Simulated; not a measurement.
# K2NaF5Mo, r2SCAN50: a self-consistent calculation at fixed positions

Program: an electronic-structure code (development build), plane waves with its own PAW datasets. The cell is a crystal's, with a point defect. It was generated, and needn't be a real material.

## Input

Lengths are in Å, energies in eV and positions fractional. Keys for the starting density, mixing and convergence are left out.

```yaml
crystal:
  lattice:
    - [-0.008374, 4.166509, 4.266215]
    - [4.158182, -0.081711, 4.339553]
    - [4.134915, 4.21658, -0.058444]
  atoms:
    - { symbol: K, position: [0.243248, 0.277936, 0.27527] }
    - { symbol: K, position: [0.740616, 0.768062, 0.741409] }
    - { symbol: Na, position: [0.494429, 0.501365, 0.508869] }
    - { symbol: F, position: [0.796198, 0.2395, 0.239192] }
    - { symbol: F, position: [0.197444, 0.832363, 0.226493] }
    - { symbol: F, position: [0.751248, 0.221573, 0.789927] }
    - { symbol: F, position: [0.268655, 0.224165, 0.788141] }
    - { symbol: F, position: [0.810293, 0.737952, 0.227712] }
    - { symbol: Mo, position: [0.994056, 0.057581, 0.03866] }
kpoints:
  mp_grid: { grid: [2, 2, 2], shift: [0, 0, 0] }
magnetization:
  spin_polarized: false
scf:
  occupations: { method: fermi_dirac }
hamiltonian:
  pseudopotentials: { kind: paw }
  xc: r2scan50
basis:
  ecutwfc: 500
```

## Result

The hybrid ran on the mesh above. Its free energy and density were then corrected to a 4×4×4 mesh, by adding the change that an r2SCAN run showed between the two meshes.

- Free energy: -13583.4886 eV per cell, -1509.2765 eV per atom (its zero depends on the PAW datasets)
- Valence electrons: 76
- k-points at the start of the run: 8
- Spin: not polarised

Electrons near each atom are the smooth valence density's integral over a sphere (radii in Å: K 1.40, Na 1.40, F 0.96, Mo 1.40). The spheres may overlap, only waves up to 11 Å⁻¹ are summed, and the values aren't ionic charges.

| Atom | Electrons |
|---|---|
| K 1 | 7.81 |
| K 2 | 7.81 |
| Na 3 | 8.37 |
| F 4 | 7.13 |
| F 5 | 7.03 |
| F 6 | 6.79 |
| F 7 | 6.84 |
| F 8 | 6.77 |
| Mo 9 | 14.93 |

Long-wave Fourier components of the smooth valence density, as its integral over the cell times exp(-iG·r), in electrons:

| h k l | d, Å | Re | Im |
|---|---|---|---|
| 0 1 0 | 4.959 | 7.33 | -10.7 |
| 0 0 1 | 4.922 | 6.85 | -8.55 |
| 1 0 0 | 4.849 | 8.60 | 6.28 |
| 1 1 1 | 4.835 | 2.32 | -11.7 |
| 1 1 0 | 4.330 | 10.3 | -1.57 |
| 1 0 1 | 4.231 | 11.1 | -8.56 |
| 0 1 1 | 4.151 | 21.7 | -6.23 |
| 0 1 -1 | 3.074 | 9.97 | -2.24 |
| 1 2 1 | 3.002 | 14.2 | -10.5 |
| 1 0 -1 | 2.991 | 19.4 | 10.0 |
| 2 1 1 | 2.981 | 7.22 | -3.61 |
| 1 -1 0 | 2.974 | 19.6 | 0.00 |
| 1 1 2 | 2.952 | 15.6 | -8.65 |
| 1 2 0 | 2.622 | 1.42 | -10.3 |

This state isn't known to be the ground state.
